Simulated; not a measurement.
# I6Cs2Pt, a composed functional: a self-consistent calculation at fixed positions

Program: an electronic-structure code (development build), plane waves with its own PAW datasets. The cell is strained, with displaced atoms. It was generated, and needn't be a real material.

## Input

Lengths are in Å, energies in eV and positions fractional. Keys for the starting density, mixing and convergence are left out.

```yaml
crystal:
  lattice:
    - [0.002174, 5.555637, 5.542134]
    - [5.526997, -0.009698, 5.554006]
    - [5.59343, 5.633942, -0.076131]
  atoms:
    - { symbol: I, position: [0.202757, 0.21965, 0.800674] }
    - { symbol: I, position: [0.732097, 0.747106, 0.257224] }
    - { symbol: I, position: [0.757818, 0.233963, 0.27533] }
    - { symbol: I, position: [0.252509, 0.757879, 0.781099] }
    - { symbol: I, position: [0.263365, 0.790021, 0.228975] }
    - { symbol: I, position: [0.733332, 0.261598, 0.802386] }
    - { symbol: Cs, position: [0.270702, 0.241233, 0.240581] }
    - { symbol: Cs, position: [0.699639, 0.726862, 0.807027] }
    - { symbol: Pt, position: [0.988239, 0.99034, 0.004007] }
kpoints:
  mp_grid: { grid: [3, 3, 3], shift: [0.5, 0.0, 0.0] }
magnetization:
  spin_polarized: false
scf:
  occupations: { method: fermi_dirac, width: 0.0986 }
  lower_state_search: "off"
hamiltonian:
  pseudopotentials: { kind: paw }
  xc: { exchange: { rpbe: 0.11, pbe: 0.89 }, correlation: pbe }
basis:
  ecutwfc: 420
```

## Result

- Free energy: -68957.5480 eV per cell, -7661.9498 eV per atom (its zero depends on the PAW datasets)
- Energy extrapolated to zero smearing: -68957.5341 eV per cell
- Valence electrons: 138
- k-points at the start of the run: 14
- Spin: not polarised

Electrons near each atom are the smooth valence density's integral over a sphere (radii in Å: I 1.40, Cs 1.40, Pt 1.40). The spheres may overlap, only waves up to 11 Å⁻¹ are summed, and the values aren't ionic charges.

| Atom | Electrons |
|---|---|
| I 1 | 15.19 |
| I 2 | 15.09 |
| I 3 | 15.06 |
| I 4 | 15.16 |
| I 5 | 15.09 |
| I 6 | 15.15 |
| Cs 7 | 6.70 |
| Cs 8 | 6.72 |
| Pt 9 | 17.07 |

Long-wave Fourier components of the smooth valence density, as the integral over the cell of the density times exp(-iG·r), in electrons:

| h k l | d, Å | Re | Im |
|---|---|---|---|
| 0 0 1 | 6.530 | 30.2 | -2.41 |
| 0 1 0 | 6.427 | 22.7 | 0.80 |
| 1 1 1 | 6.413 | 21.5 | 1.10 |
| 1 0 0 | 6.409 | 13.2 | 1.46 |
| 1 0 1 | 5.599 | 31.1 | -1.34 |
| 1 1 0 | 5.585 | 32.8 | -13.3 |
| 0 1 1 | 5.559 | 30.5 | -4.03 |
| 0 1 -1 | 3.986 | -0.68 | 2.98 |
| 1 1 2 | 3.969 | 1.31 | 15.7 |
| 1 0 -1 | 3.962 | -2.35 | -6.81 |
| 2 1 1 | 3.924 | -1.54 | -3.72 |
| 1 -1 0 | 3.921 | -2.30 | -0.26 |
| 1 2 1 | 3.918 | -3.46 | -8.00 |
| 1 0 2 | 3.403 | 7.01 | 1.22 |

This state isn't known to be the ground state.
